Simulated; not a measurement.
# S4Nd2, PBE: a self-consistent calculation at fixed positions

Program: an electronic-structure code (development build), plane waves with its own PAW datasets. The cell is strained, with displaced atoms. It was generated, and needn't be a real material.

## Input

Lengths are in Å, energies in eV and positions fractional. Keys for the starting density, mixing and convergence are left out.

```yaml
crystal:
  lattice:
    - [3.989001, 0.007995, -0.003926]
    - [0.007995, 4.04456, 0.000614]
    - [-0.007839, 0.001226, 8.039689]
  atoms:
    - { symbol: S, position: [0.022407, 0.025976, 0.004381] }
    - { symbol: S, position: [0.560147, 0.491382, 0.99844] }
    - { symbol: Nd, position: [0.019247, 0.514678, 0.282911] }
    - { symbol: Nd, position: [0.483737, 0.987606, 0.752576] }
    - { symbol: S, position: [0.990568, 0.451649, 0.644935] }
    - { symbol: S, position: [0.511917, 0.981996, 0.372555] }
kpoints:
  mp_grid: { grid: [5, 5, 3], shift: [0.0, 0.5, 0.5] }
magnetization:
  spin_polarized: false
scf:
  occupations: { method: gaussian, width: 0.0951 }
  lower_state_search: "off"
hamiltonian:
  pseudopotentials: { kind: paw }
  xc: pbe
basis:
  ecutwfc: 420
```

## Result

- Free energy: -18276.3376 eV per cell, -3046.0563 eV per atom (its zero depends on the PAW datasets)
- Energy extrapolated to zero smearing: -18276.2097 eV per cell
- Valence electrons: 52
- k-points at the start of the run: 38
- Spin: not polarised

Electrons near each atom are the smooth valence density's integral over a sphere (radii in Å: S 1.32, Nd 1.40). The spheres may overlap, only waves up to 11 Å⁻¹ are summed, and the values aren't ionic charges.

| Atom | Electrons |
|---|---|
| S 1 | 5.23 |
| S 2 | 5.22 |
| Nd 3 | 11.45 |
| Nd 4 | 11.50 |
| S 5 | 5.32 |
| S 6 | 5.32 |

Long-wave Fourier components of the smooth valence density, as its integral over the cell times exp(-iG·r), in electrons:

| h k l | d, Å | Re | Im |
|---|---|---|---|
| 0 0 1 | 8.040 | 1.34 | 0.57 |
| 0 1 0 | 4.045 | 0.14 | -0.04 |
| 0 0 2 | 4.020 | -10.3 | 3.82 |
| 1 0 0 | 3.989 | 0.19 | -0.59 |
| 0 1 1 | 3.614 | 2.59 | 10.0 |
| 0 1 -1 | 3.613 | 0.15 | -11.0 |
| 1 0 -1 | 3.576 | -1.17 | 11.1 |
| 1 0 1 | 3.571 | -1.40 | -9.85 |
| 0 1 2 | 2.852 | -1.32 | 0.97 |
| 0 1 -2 | 2.851 | 1.23 | -3.59 |
| 1 1 0 | 2.846 | -12.1 | -2.25 |
| 1 -1 0 | 2.834 | -12.3 | 0.11 |
| 1 0 -2 | 2.834 | -0.14 | 4.46 |
| 1 0 2 | 2.829 | 0.39 | -0.93 |

This state isn't known to be the ground state.
